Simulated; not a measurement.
# Bi2N4Th4, PBE: a self-consistent calculation at fixed positions

Program: an electronic-structure code (development build), plane waves with its own PAW datasets. The cell is disordered. It was generated, and needn't be a real material.

## Input

Lengths are in Å, energies in eV and positions fractional. Keys for the starting density, mixing and convergence are left out.

```yaml
crystal:
  lattice:
    - [5.991859, 0.029336, 0.020319]
    - [0.401848, 5.611554, 0.188618]
    - [-0.339173, -0.504892, 6.723796]
  atoms:
    - { symbol: Bi, position: [0.373116, 0.174559, 0.275616] }
    - { symbol: Bi, position: [0.098419, 0.267877, 0.941557] }
    - { symbol: "N", position: [0.717762, 0.343865, 0.025363] }
    - { symbol: "N", position: [0.219255, 0.563752, 0.268019] }
    - { symbol: "N", position: [0.414205, 0.86649, 0.037292] }
    - { symbol: "N", position: [0.460174, 0.540364, 0.075144] }
    - { symbol: Th, position: [0.916394, 0.792637, 0.034811] }
    - { symbol: Th, position: [0.755067, 0.527266, 0.429489] }
    - { symbol: Th, position: [0.260119, 0.626111, 0.658353] }
    - { symbol: Th, position: [0.580221, 0.096522, 0.702491] }
kpoints:
  mp_grid: { grid: [3, 3, 3], shift: [0.5, 0.5, 0.5] }
magnetization:
  spin_polarized: false
scf:
  occupations: { method: fermi_dirac }
  lower_state_search: "off"
hamiltonian:
  pseudopotentials: { kind: paw }
  xc: pbe
basis:
  ecutwfc: 420
```

## Result

- Free energy: -79255.5927 eV per cell, -7925.5593 eV per atom (its zero depends on the PAW datasets)
- Energy extrapolated to zero smearing: -79255.4433 eV per cell
- Valence electrons: 98
- k-points at the start of the run: 14
- Spin: not polarised

Electrons near each atom are the smooth valence density's integral over a sphere (radii in Å: Bi 1.40, N 1.02, Th 1.40). The spheres may overlap, only waves up to 11 Å⁻¹ are summed, and the values aren't ionic charges.

| Atom | Electrons |
|---|---|
| Bi 1 | 12.97 |
| Bi 2 | 13.09 |
| N 3 | 4.59 |
| N 4 | 4.61 |
| N 5 | 4.55 |
| N 6 | 4.48 |
| Th 7 | 8.58 |
| Th 8 | 8.57 |
| Th 9 | 8.64 |
| Th 10 | 8.63 |

Long-wave Fourier components of the smooth valence density, as the integral over the cell of the density times exp(-iG·r), in electrons:

| h k l | d, Å | Re | Im |
|---|---|---|---|
| 0 0 1 | 6.738 | 15.5 | -5.85 |
| 1 0 0 | 5.969 | -7.25 | -11.0 |
| 0 1 0 | 5.608 | -8.83 | -9.74 |
| 1 0 -1 | 4.569 | 13.0 | -8.40 |
| 0 1 -1 | 4.401 | 5.86 | -8.14 |
| 1 0 1 | 4.373 | 5.43 | 2.03 |
| 1 1 0 | 4.248 | -10.1 | 3.77 |
| 0 1 1 | 4.225 | 2.06 | -0.62 |
| 1 -1 0 | 3.943 | -2.21 | -3.48 |
| 1 1 -1 | 3.699 | 0.45 | -11.8 |
| 1 1 1 | 3.496 | -0.64 | -0.88 |
| 1 -1 1 | 3.403 | -6.49 | 0.07 |
| 1 -1 -1 | 3.403 | 19.2 | 15.0 |
| 0 0 2 | 3.369 | 4.82 | -1.38 |

This state isn't known to be the ground state.
